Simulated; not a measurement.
# Bi2CO5, a composed functional: a self-consistent calculation at fixed positions

Program: an electronic-structure code (development build), plane waves with its own PAW datasets. The cell is disordered. It was generated, and needn't be a real material.

## Input

Lengths are in Å, energies in eV and positions fractional. Keys for the starting density, mixing and convergence are left out.

```yaml
crystal:
  lattice:
    - [4.837683, 0.370672, -0.539482]
    - [-1.008542, 4.621728, -0.246314]
    - [-0.551753, -0.55947, 5.012621]
  atoms:
    - { symbol: Bi, position: [0.40452, 0.845191, 0.023277] }
    - { symbol: Bi, position: [0.953479, 0.283695, 3.9e-05] }
    - { symbol: C, position: [0.458429, 0.246964, 0.45051] }
    - { symbol: O, position: [0.421588, 0.323837, 0.841532] }
    - { symbol: O, position: [0.826214, 0.528688, 0.466362] }
    - { symbol: O, position: [0.42078, 0.678952, 0.516208] }
    - { symbol: O, position: [0.774073, 0.948045, 0.517467] }
    - { symbol: O, position: [0.946124, 0.813999, 0.209779] }
kpoints:
  mp_grid: { grid: [4, 4, 4], shift: [0.5, 0.5, 0.0] }
magnetization:
  spin_polarized: false
scf:
  occupations: { method: fermi_dirac }
  lower_state_search: "off"
hamiltonian:
  pseudopotentials: { kind: paw }
  xc: { exchange: r2scan, correlation: pbe }
basis:
  ecutwfc: 500
```

## Result

- Free energy: -27891.8538 eV per cell, -3486.4817 eV per atom (its zero depends on the PAW datasets)
- Energy extrapolated to zero smearing: -27891.7871 eV per cell
- Valence electrons: 64
- k-points at the start of the run: 32
- Spin: not polarised

Electrons near each atom are the smooth valence density's integral over a sphere (radii in Å: Bi 1.40, C 1.06, O 0.95). The spheres may overlap, only waves up to 11 Å⁻¹ are summed, and the values aren't ionic charges.

| Atom | Electrons |
|---|---|
| Bi 1 | 12.46 |
| Bi 2 | 12.45 |
| C 3 | 2.99 |
| O 4 | 5.50 |
| O 5 | 5.32 |
| O 6 | 5.36 |
| O 7 | 5.31 |
| O 8 | 5.44 |

Long-wave Fourier components of the smooth valence density, as the integral over the cell of the density times exp(-iG·r), in electrons:

| h k l | d, Å | Re | Im |
|---|---|---|---|
| 0 0 1 | 4.870 | 7.62 | -3.31 |
| 1 0 0 | 4.689 | -2.48 | 2.80 |
| 0 1 0 | 4.627 | 1.08 | 2.93 |
| 1 0 -1 | 3.894 | 0.75 | -2.41 |
| 0 1 -1 | 3.684 | -3.25 | -3.83 |
| 1 -1 0 | 3.610 | -4.63 | 6.97 |
| 0 1 1 | 3.100 | 11.4 | -9.52 |
| 1 1 0 | 3.048 | 0.32 | -6.66 |
| 1 0 1 | 3.025 | 5.98 | -14.8 |
| 1 -1 -1 | 2.982 | -5.93 | 3.59 |
| 1 1 -1 | 2.976 | 1.87 | -12.5 |
| 1 -1 1 | 2.824 | -11.4 | 6.19 |
| 0 0 2 | 2.435 | 18.8 | 0.72 |
| 1 0 -2 | 2.420 | -3.52 | 5.61 |

This state isn't known to be the ground state.
